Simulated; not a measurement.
# Mn2Pb2Ge2, r2SCAN: a self-consistent calculation at fixed positions

Program: an electronic-structure code (development build), plane waves with its own PAW datasets. The cell is a known structure type with other elements put in, at an estimated volume. It was generated, and needn't be a real material.

## Input

Lengths are in Å, energies in eV and positions fractional. Keys for the starting density, mixing and convergence are left out.

```yaml
crystal:
  lattice:
    - [4.346752, 0.0, 0.0]
    - [0.0, 4.346752, 0.0]
    - [0.0, 0.0, 6.588983]
  atoms:
    - { symbol: Mn, position: [0.0, 0.0, 0.0] }
    - { symbol: Mn, position: [0.5, 0.5, 0.0] }
    - { symbol: Pb, position: [0.5, 0.0, 0.727] }
    - { symbol: Pb, position: [0.0, 0.5, 0.273] }
    - { symbol: Ge, position: [0.5, 0.0, 0.28] }
    - { symbol: Ge, position: [0.0, 0.5, 0.72] }
kpoints:
  mp_grid: { grid: [4, 4, 3], shift: [0.0, 0.0, 0.0] }
magnetization:
  spin_polarized: false
scf:
  occupations: { method: cold, width: 0.1044 }
  lower_state_search: "off"
hamiltonian:
  pseudopotentials: { kind: paw }
  xc: r2scan
basis:
  ecutwfc: 500
```

## Result

- Free energy: -40250.4109 eV per cell, -6708.4018 eV per atom (its zero depends on the PAW datasets)
- Energy extrapolated to zero smearing: -40250.4093 eV per cell
- Valence electrons: 86
- k-points at the start of the run: 12
- Spin: not polarised

Electrons near each atom are the smooth valence density's integral over a sphere (radii in Å: Mn 1.40, Pb 1.40, Ge 1.40). The spheres may overlap, only waves up to 11 Å⁻¹ are summed, and the values aren't ionic charges.

| Atom | Electrons |
|---|---|
| Mn 1 | 14.25 |
| Mn 2 | 14.25 |
| Pb 3 | 12.10 |
| Pb 4 | 12.10 |
| Ge 5 | 12.79 |
| Ge 6 | 12.79 |

Long-wave Fourier components of the smooth valence density, as its integral over the cell times exp(-iG·r), in electrons:

| h k l | d, Å | Re | Im |
|---|---|---|---|
| 0 0 1 | 6.589 | 19.4 | 0.00 |
| 0 1 1 | 3.628 | 0.00 | -3.29 |
| 0 1 -1 | 3.628 | 0.00 | 3.29 |
| 1 0 1 | 3.628 | 0.00 | 3.29 |
| 1 0 -1 | 3.628 | 0.00 | -3.29 |
| 0 0 2 | 3.295 | -12.6 | 0.00 |
| 1 1 0 | 3.074 | -13.8 | 0.00 |
| 1 -1 0 | 3.074 | -13.8 | 0.00 |
| 1 1 1 | 2.785 | 25.3 | 0.00 |
| 1 1 -1 | 2.785 | 25.3 | 0.00 |
| 1 -1 1 | 2.785 | 25.3 | 0.00 |
| 1 -1 -1 | 2.785 | 25.3 | 0.00 |
| 0 1 2 | 2.626 | 0.00 | 2.85 |
| 0 1 -2 | 2.626 | 0.00 | -2.85 |

This state isn't known to be the ground state.
